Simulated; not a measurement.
# Nd4Cu4Si4, r2SCAN: a self-consistent calculation at fixed positions

Program: an electronic-structure code (development build), plane waves with its own PAW datasets. The cell matches entry 1542215 of the Crystallography Open Database, at 1.020 times its volume per atom.

## Input

Lengths are in Å, energies in eV and positions fractional. Keys for the starting density, mixing and convergence are left out.

```yaml
crystal:
  lattice:
    - [2.11866423, 3.66963716, 0.0]
    - [6.35599268, -3.66963716, 0.0]
    - [0.0, 0.0, 7.8727751]
  atoms:
    - { symbol: Nd, position: [0.0, 0.0, 0.0], spin: 3.0 }
    - { symbol: Nd, position: [0.5, 0.5, 0.0], spin: -3.0 }
    - { symbol: Nd, position: [0.0, 0.0, 0.5], spin: 3.0 }
    - { symbol: Nd, position: [0.5, 0.5, 0.5], spin: -3.0 }
    - { symbol: Cu, position: [0.0, 0.3333, 0.25], spin: 1.0 }
    - { symbol: Cu, position: [0.5, 0.8333, 0.25], spin: -1.0 }
    - { symbol: Cu, position: [0.49995, 0.16665, 0.75], spin: 1.0 }
    - { symbol: Cu, position: [0.99995, 0.66665, 0.75], spin: -1.0 }
    - { symbol: Si, position: [0.0, 0.3333, 0.75] }
    - { symbol: Si, position: [0.5, 0.8333, 0.75] }
    - { symbol: Si, position: [0.49995, 0.16665, 0.25] }
    - { symbol: Si, position: [0.99995, 0.66665, 0.25] }
kpoints:
  mp_grid: { grid: [4, 3, 3], shift: [0.0, 0.5, 0.5] }
magnetization:
  spin_polarized: true
scf:
  occupations: { method: methfessel_paxton, width: 0.0112 }
hamiltonian:
  pseudopotentials: { kind: paw }
  xc: r2scan
basis:
  ecutwfc: 500
```

## Result

- Free energy: -58470.1526 eV per cell, -4872.5127 eV per atom (its zero depends on the PAW datasets)
- Energy extrapolated to zero smearing: -58470.1526 eV per cell
- Valence electrons: 148
- k-points at the start of the run: 14
- Spin: collinear
- Total spin moment of the cell: about 0.1 μB

Electrons near each atom are the smooth valence density's integral over a sphere (radii in Å: Nd 1.40, Cu 1.40, Si 1.40). The spheres may overlap, only waves up to 11 Å⁻¹ are summed, and the values aren't ionic charges. The spin moments are the program's own, from other spheres that don't overlap.

| Atom | Electrons | Spin moment, μB |
|---|---|---|
| Nd 1 | 11.51 | 3.15 |
| Nd 2 | 11.50 | -3.13 |
| Nd 3 | 11.51 | 3.15 |
| Nd 4 | 11.50 | -3.13 |
| Cu 5 | 18.69 | 0.00 |
| Cu 6 | 18.69 | 0.01 |
| Cu 7 | 18.69 | 0.01 |
| Cu 8 | 18.69 | 0.00 |
| Si 9 | 3.46 | 0.02 |
| Si 10 | 3.46 | -0.01 |
| Si 11 | 3.46 | -0.01 |
| Si 12 | 3.46 | 0.02 |

Long-wave Fourier components of the smooth valence density, as its integral over the cell times exp(-iG·r), in electrons:

| h k l | d, Å | Re | Im |
|---|---|---|---|
| 0 0 2 | 3.936 | -38.0 | 0.00 |
| 1 -1 0 | 3.670 | -2.76 | 0.00 |
| 1 1 0 | 3.670 | -2.78 | -0.01 |
| 0 2 0 | 3.670 | -2.76 | -0.01 |
| 1 -1 1 | 3.326 | 47.7 | 0.00 |
| 1 -1 -1 | 3.326 | -47.7 | 0.00 |
| 1 1 1 | 3.326 | -47.7 | -0.01 |
| 1 1 -1 | 3.326 | 47.7 | 0.01 |
| 0 2 1 | 3.326 | 47.7 | 0.01 |
| 0 2 -1 | 3.326 | -47.7 | -0.01 |
| 1 -1 2 | 2.684 | 51.5 | 0.00 |
| 1 -1 -2 | 2.684 | 51.5 | 0.00 |
| 1 1 2 | 2.684 | 51.5 | 0.01 |
| 1 1 -2 | 2.684 | 51.5 | 0.01 |

This state isn't known to be the ground state. An open f shell has many self-consistent states, and a run often ends in a higher one.
